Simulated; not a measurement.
# S4Ni4Mn2, PBE: a self-consistent calculation at fixed positions

Program: an electronic-structure code (development build), plane waves with its own PAW datasets. The cell is a known structure type with other elements put in, at an estimated volume. It was generated, and needn't be a real material.

## Input

Lengths are in Å, energies in eV and positions fractional. Keys for the starting density, mixing and convergence are left out.

```yaml
crystal:
  lattice:
    - [0.0, 0.0, 5.345902]
    - [5.858638, 0.0, 0.0]
    - [2.929319, 5.56712, -2.672951]
  atoms:
    - { symbol: S, position: [0.8948, 0.2984, 0.7896] }
    - { symbol: S, position: [0.1052, 0.7016, 0.2104] }
    - { symbol: S, position: [0.6052, 0.088, 0.2104] }
    - { symbol: S, position: [0.3948, 0.912, 0.7896] }
    - { symbol: Ni, position: [0.1451, 0.1845, 0.2902] }
    - { symbol: Ni, position: [0.8549, 0.8155, 0.7098] }
    - { symbol: Ni, position: [0.3549, 0.4747, 0.7098] }
    - { symbol: Ni, position: [0.6451, 0.5253, 0.2902] }
    - { symbol: Mn, position: [0.25, 0.0, 0.0] }
    - { symbol: Mn, position: [0.75, 0.0, 0.0] }
kpoints:
  mp_grid: { grid: [4, 4, 3], shift: [0.5, 0.5, 0.0] }
magnetization:
  spin_polarized: false
scf:
  occupations: { method: fermi_dirac }
  lower_state_search: "off"
hamiltonian:
  pseudopotentials: { kind: paw }
  xc: pbe
basis:
  ecutwfc: 420
```

## Result

- Free energy: -34761.3485 eV per cell, -3476.1348 eV per atom (its zero depends on the PAW datasets)
- Energy extrapolated to zero smearing: -34761.1267 eV per cell
- Valence electrons: 126
- k-points at the start of the run: 24
- Spin: not polarised

Electrons near each atom are the smooth valence density's integral over a sphere (radii in Å: S 1.32, Ni 1.38, Mn 1.40). The spheres may overlap, only waves up to 11 Å⁻¹ are summed, and the values aren't ionic charges.

| Atom | Electrons |
|---|---|
| S 1 | 5.53 |
| S 2 | 5.53 |
| S 3 | 5.53 |
| S 4 | 5.53 |
| Ni 5 | 17.01 |
| Ni 6 | 17.01 |
| Ni 7 | 17.01 |
| Ni 8 | 17.01 |
| Mn 9 | 15.65 |
| Mn 10 | 15.65 |

Long-wave Fourier components of the smooth valence density, as its integral over the cell times exp(-iG·r), in electrons:

| h k l | d, Å | Re | Im |
|---|---|---|---|
| 0 0 1 | 5.567 | 14.8 | 0.00 |
| 0 1 0 | 5.185 | 12.1 | 0.00 |
| 0 1 1 | 5.185 | 12.1 | 0.00 |
| 1 1 -1 | 3.221 | 37.2 | 0.00 |
| 1 -1 0 | 3.221 | 37.2 | 0.00 |
| 1 1 1 | 3.221 | -37.2 | 0.00 |
| 1 -1 -2 | 3.221 | -37.2 | 0.00 |
| 0 1 2 | 3.135 | 44.2 | 0.00 |
| 0 1 -1 | 3.135 | 44.2 | 0.00 |
| 0 2 1 | 2.929 | -15.9 | 0.00 |
| 0 0 2 | 2.784 | -33.8 | 0.00 |
| 2 0 -1 | 2.673 | 40.1 | 0.00 |
| 0 2 0 | 2.592 | 24.3 | 0.00 |
| 0 2 2 | 2.592 | 24.3 | 0.00 |

This state isn't known to be the ground state.
